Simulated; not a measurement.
# S2O8Mn2, PBE +U: a self-consistent calculation at fixed positions

Program: an electronic-structure code (development build), plane waves with its own PAW datasets. The cell is strained, with displaced atoms. It was generated, and needn't be a real material.

## Input

Lengths are in Å, energies in eV and positions fractional. Keys for the starting density, mixing and convergence are left out.

```yaml
crystal:
  lattice:
    - [2.524675, 3.953262, 0.159911]
    - [2.642705, -4.030526, -0.138683]
    - [-0.0276, -0.254135, -6.753146]
  atoms:
    - { symbol: S, position: [0.369696, 0.669092, 0.765556] }
    - { symbol: S, position: [0.639117, 0.351351, 0.253315] }
    - { symbol: O, position: [0.255249, 0.760324, 0.935693] }
    - { symbol: O, position: [0.752477, 0.241667, 0.445537] }
    - { symbol: O, position: [0.796724, 0.270911, 0.047057] }
    - { symbol: O, position: [0.266557, 0.742079, 0.559842] }
    - { symbol: Mn, position: [0.992303, 0.992319, 0.013301] }
    - { symbol: Mn, position: [0.007062, 0.000524, 0.504211] }
    - { symbol: O, position: [0.708049, 0.797033, 0.740318] }
    - { symbol: O, position: [0.303831, 0.241668, 0.240876] }
    - { symbol: O, position: [0.782231, 0.705543, 0.262015] }
    - { symbol: O, position: [0.201096, 0.26256, 0.753014] }
kpoints:
  mp_grid: { grid: [4, 4, 3], shift: [0.0, 0.0, 0.5] }
magnetization:
  spin_polarized: true
scf:
  occupations: { method: fermi_dirac }
hamiltonian:
  pseudopotentials: { kind: paw }
  xc: pbe
  hubbard:
    projectors: all-electron-ortho-atomic
    sites: [{ species: Mn, l: d, u_eff: 2.1 }]
basis:
  ecutwfc: 420
```

## Result

- Free energy: -14134.4324 eV per cell, -1177.8694 eV per atom (its zero depends on the PAW datasets)
- Energy extrapolated to zero smearing: -14134.4324 eV per cell
- Valence electrons: 90
- k-points at the start of the run: 26
- Spin: collinear
- Total spin moment of the cell: about 0.0 μB

Electrons near each atom are the smooth valence density's integral over a sphere (radii in Å: S 1.32, O 0.95, Mn 1.40). The spheres may overlap, only waves up to 11 Å⁻¹ are summed, and the values aren't ionic charges. The spin moments are the program's own, from other spheres that don't overlap.

| Atom | Electrons | Spin moment, μB |
|---|---|---|
| S 1 | 9.10 | 0.00 |
| S 2 | 8.83 | -0.01 |
| O 3 | 5.94 | 0.00 |
| O 4 | 5.90 | 0.01 |
| O 5 | 5.66 | -0.02 |
| O 6 | 5.92 | 0.01 |
| Mn 7 | 14.41 | -3.91 |
| Mn 8 | 14.33 | 3.98 |
| O 9 | 5.99 | -0.01 |
| O 10 | 6.02 | -0.01 |
| O 11 | 5.88 | -0.01 |
| O 12 | 5.67 | -0.01 |

Long-wave Fourier components of the smooth valence density, as its integral over the cell times exp(-iG·r), in electrons:

| h k l | d, Å | Re | Im |
|---|---|---|---|
| 0 0 1 | 6.739 | 0.00 | 0.06 |
| 0 1 0 | 4.395 | 20.0 | 0.34 |
| 1 0 0 | 4.275 | 19.8 | 0.26 |
| 1 -1 0 | 3.982 | 19.6 | 1.60 |
| 0 1 1 | 3.738 | -12.3 | 1.68 |
| 1 0 -1 | 3.692 | -10.2 | 0.37 |
| 0 1 -1 | 3.627 | 11.1 | -2.26 |
| 1 -1 -1 | 3.547 | 13.5 | 1.95 |
| 1 0 1 | 3.533 | 12.5 | -0.86 |
| 0 0 2 | 3.369 | 11.9 | -1.48 |
| 1 -1 1 | 3.321 | -13.4 | -1.27 |
| 0 1 2 | 2.718 | 20.7 | -1.94 |
| 1 0 -2 | 2.711 | 23.2 | 2.79 |
| 1 -1 -2 | 2.673 | -7.83 | 3.46 |

This state isn't known to be the ground state.
